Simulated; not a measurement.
# TmIn6Mn6, PBE: a self-consistent calculation at fixed positions

Program: an electronic-structure code (development build), plane waves with its own PAW datasets. The cell is a known structure type with other elements put in, then strained and with its atoms displaced. It was generated, and needn't be a real material.

## Input

Lengths are in Å, energies in eV and positions fractional. Keys for the starting density, mixing and convergence are left out.

```yaml
crystal:
  lattice:
    - [2.84776, 4.88169, 0.024665]
    - [-2.747628, 4.823879, -0.004761]
    - [0.048013, 0.018751, 9.107077]
  atoms:
    - { symbol: Tm, position: [0.028435, 0.958054, 0.011296] }
    - { symbol: In, position: [0.384156, 0.352682, 0.510247] }
    - { symbol: In, position: [0.636086, 0.660034, 0.501947] }
    - { symbol: In, position: [0.382228, 0.316179, 0.011556] }
    - { symbol: In, position: [0.724015, 0.626418, 0.010921] }
    - { symbol: In, position: [0.031368, 0.967592, 0.685238] }
    - { symbol: In, position: [0.02521, 0.946946, 0.331561] }
    - { symbol: Mn, position: [0.54219, 0.439702, 0.763281] }
    - { symbol: Mn, position: [0.461645, 0.055685, 0.742221] }
    - { symbol: Mn, position: [0.004645, 0.489092, 0.769321] }
    - { symbol: Mn, position: [0.965831, 0.487855, 0.235053] }
    - { symbol: Mn, position: [0.489298, 0.996015, 0.216704] }
    - { symbol: Mn, position: [0.482337, 0.534945, 0.241417] }
kpoints:
  mp_grid: { grid: [4, 4, 2], shift: [0.5, 0.0, 0.5] }
magnetization:
  spin_polarized: false
scf:
  occupations: { method: fermi_dirac }
  lower_state_search: "off"
hamiltonian:
  pseudopotentials: { kind: paw }
  xc: pbe
basis:
  ecutwfc: 420
```

## Result

- Free energy: -69884.9617 eV per cell, -5375.7663 eV per atom (its zero depends on the PAW datasets)
- Energy extrapolated to zero smearing: -69884.4149 eV per cell
- Valence electrons: 191
- k-points at the start of the run: 16
- Spin: not polarised

Electrons near each atom are the smooth valence density's integral over a sphere (radii in Å: Tm 1.40, In 1.40, Mn 1.40). The spheres may overlap, only waves up to 11 Å⁻¹ are summed, and the values aren't ionic charges.

| Atom | Electrons |
|---|---|
| Tm 1 | 20.90 |
| In 2 | 11.59 |
| In 3 | 11.52 |
| In 4 | 11.78 |
| In 5 | 11.83 |
| In 6 | 11.52 |
| In 7 | 11.52 |
| Mn 8 | 14.50 |
| Mn 9 | 14.46 |
| Mn 10 | 14.34 |
| Mn 11 | 14.42 |
| Mn 12 | 14.44 |
| Mn 13 | 14.54 |

Long-wave Fourier components of the smooth valence density, as its integral over the cell times exp(-iG·r), in electrons:

| h k l | d, Å | Re | Im |
|---|---|---|---|
| 0 0 1 | 9.107 | 18.4 | -1.55 |
| 1 0 0 | 4.890 | -9.56 | -2.58 |
| 1 1 0 | 4.852 | 1.32 | 1.41 |
| 0 1 0 | 4.804 | -9.82 | 0.94 |
| 0 0 2 | 4.553 | -27.5 | -10.8 |
| 1 0 1 | 4.329 | 14.9 | 0.61 |
| 1 1 1 | 4.289 | -5.28 | 0.16 |
| 1 0 -1 | 4.289 | 12.5 | 0.85 |
| 1 1 -1 | 4.275 | 9.01 | 2.04 |
| 0 1 -1 | 4.261 | -5.57 | 0.08 |
| 0 1 1 | 4.237 | 21.0 | -0.09 |
| 1 0 2 | 3.351 | 7.07 | 8.29 |
| 1 1 2 | 3.327 | 15.3 | 10.6 |
| 0 1 -2 | 3.316 | 10.7 | 13.4 |

This state isn't known to be the ground state.
